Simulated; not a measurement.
# As2Rh2Ca2, a composed functional: a self-consistent calculation at fixed positions

Program: an electronic-structure code (development build), plane waves with its own PAW datasets. The cell is a known structure type with other elements put in, then strained and with its atoms displaced. It was generated, and needn't be a real material.

## Input

Lengths are in Å, energies in eV and positions fractional. Keys for the starting density, mixing and convergence are left out.

```yaml
crystal:
  lattice:
    - [0.027563, 3.953495, -0.025406]
    - [4.010572, 0.027563, 0.011879]
    - [1.997859, 2.035887, -7.099254]
  atoms:
    - { symbol: As, position: [0.009834, 0.996194, 0.000213] }
    - { symbol: As, position: [0.729903, 0.279411, 0.503564] }
    - { symbol: Rh, position: [0.15732, 0.118881, 0.670318] }
    - { symbol: Rh, position: [0.888556, 0.404944, 0.146573] }
    - { symbol: Ca, position: [0.558481, 0.553665, 0.857401] }
    - { symbol: Ca, position: [0.326056, 0.797061, 0.333458] }
kpoints:
  mp_grid: { grid: [5, 5, 3], shift: [0.0, 0.0, 0.5] }
magnetization:
  spin_polarized: false
scf:
  occupations: { method: fermi_dirac, width: 0.0211 }
  lower_state_search: "off"
hamiltonian:
  pseudopotentials: { kind: paw }
  xc: { exchange: { rpbe: 0.29, rpw86: 0.71 }, correlation: pbe }
basis:
  ecutwfc: 420
```

## Result

- Free energy: -26300.7291 eV per cell, -4383.4548 eV per atom (its zero depends on the PAW datasets)
- Energy extrapolated to zero smearing: -26300.7254 eV per cell
- Valence electrons: 84
- k-points at the start of the run: 38
- Spin: not polarised

Electrons near each atom are the smooth valence density's integral over a sphere (radii in Å: As 1.40, Rh 1.40, Ca 1.40). The spheres may overlap, only waves up to 11 Å⁻¹ are summed, and the values aren't ionic charges.

| Atom | Electrons |
|---|---|
| As 1 | 14.80 |
| As 2 | 14.50 |
| Rh 3 | 16.60 |
| Rh 4 | 16.68 |
| Ca 5 | 8.63 |
| Ca 6 | 8.57 |

Long-wave Fourier components of the smooth valence density, as its integral over the cell times exp(-iG·r), in electrons:

| h k l | d, Å | Re | Im |
|---|---|---|---|
| 0 0 1 | 7.092 | 3.04 | 0.82 |
| 0 1 0 | 3.865 | 3.77 | -18.3 |
| 0 1 1 | 3.853 | 3.81 | 19.4 |
| 1 0 1 | 3.821 | 21.6 | -1.46 |
| 1 0 0 | 3.795 | 17.3 | 4.70 |
| 0 0 2 | 3.546 | 7.86 | -10.7 |
| 0 1 -1 | 3.067 | -6.55 | 0.00 |
| 1 0 2 | 3.052 | 7.82 | -5.93 |
| 0 1 2 | 3.049 | -12.4 | -9.04 |
| 1 0 -1 | 3.014 | 4.19 | 4.92 |
| 1 1 1 | 2.835 | 0.30 | -0.42 |
| 1 -1 0 | 2.796 | 0.28 | -6.41 |
| 1 1 2 | 2.637 | 6.69 | 19.2 |
| 1 1 0 | 2.628 | 21.5 | -26.1 |

This state isn't known to be the ground state.
